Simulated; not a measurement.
# Na2As4Te2K4, PBE: a self-consistent calculation at fixed positions

Program: an electronic-structure code (development build), plane waves with its own PAW datasets. The cell is a known structure type with other elements put in, at an estimated volume. It was generated, and needn't be a real material.

## Input

Lengths are in Å, energies in eV and positions fractional. Keys for the starting density, mixing and convergence are left out.

```yaml
crystal:
  lattice:
    - [0.0, 0.0, 6.990945]
    - [6.978577, 0.0, 0.0]
    - [3.489289, 7.878457, -3.495473]
  atoms:
    - { symbol: Na, position: [0.25, 0.0, 0.0] }
    - { symbol: Na, position: [0.75, 0.0, 0.0] }
    - { symbol: As, position: [0.60102, 0.61508, 0.20204] }
    - { symbol: As, position: [0.39898, 0.38492, 0.79796] }
    - { symbol: As, position: [0.89898, 0.81712, 0.79796] }
    - { symbol: As, position: [0.10102, 0.18288, 0.20204] }
    - { symbol: Te, position: [0.75, 0.5, 0.0] }
    - { symbol: Te, position: [0.25, 0.5, 0.0] }
    - { symbol: K, position: [0.8239, 0.41513, 0.6478] }
    - { symbol: K, position: [0.1761, 0.58487, 0.3522] }
    - { symbol: K, position: [0.6761, 0.06293, 0.3522] }
    - { symbol: K, position: [0.3239, 0.93707, 0.6478] }
kpoints:
  mp_grid: { grid: [3, 3, 3], shift: [0.0, 0.0, 0.5] }
magnetization:
  spin_polarized: false
scf:
  occupations: { method: fermi_dirac }
  lower_state_search: "off"
hamiltonian:
  pseudopotentials: { kind: paw }
  xc: pbe
basis:
  ecutwfc: 420
```

## Result

- Free energy: -42510.8282 eV per cell, -3542.5690 eV per atom (its zero depends on the PAW datasets)
- Energy extrapolated to zero smearing: -42510.7032 eV per cell
- Valence electrons: 146
- k-points at the start of the run: 8
- Spin: not polarised

Electrons near each atom are the smooth valence density's integral over a sphere (radii in Å: Na 1.40, As 1.40, Te 1.40, K 1.40). The spheres may overlap, only waves up to 11 Å⁻¹ are summed, and the values aren't ionic charges.

| Atom | Electrons |
|---|---|
| Na 1 | 8.29 |
| Na 2 | 8.29 |
| As 3 | 13.92 |
| As 4 | 13.92 |
| As 5 | 13.92 |
| As 6 | 13.92 |
| Te 7 | 14.03 |
| Te 8 | 14.03 |
| K 9 | 7.83 |
| K 10 | 7.83 |
| K 11 | 7.83 |
| K 12 | 7.83 |

Long-wave Fourier components of the smooth valence density, as its integral over the cell times exp(-iG·r), in electrons:

| h k l | d, Å | Re | Im |
|---|---|---|---|
| 0 0 1 | 7.878 | 43.6 | 0.00 |
| 0 1 0 | 6.381 | -19.8 | 0.00 |
| 0 1 1 | 6.381 | -19.8 | 0.00 |
| 0 1 2 | 4.197 | -6.79 | 0.00 |
| 0 1 -1 | 4.197 | -6.79 | 0.00 |
| 1 -1 0 | 4.185 | 24.8 | 0.00 |
| 1 1 1 | 4.185 | -24.8 | 0.00 |
| 1 1 -1 | 4.185 | 24.8 | 0.00 |
| 1 -1 -2 | 4.185 | -24.8 | 0.00 |
| 0 0 2 | 3.939 | -8.48 | 0.00 |
| 2 0 -1 | 3.495 | 31.8 | 0.00 |
| 0 2 1 | 3.489 | -27.6 | 0.00 |
| 2 0 0 | 3.195 | -33.7 | 0.00 |
| 2 0 -2 | 3.195 | -33.7 | 0.00 |

This state isn't known to be the ground state.
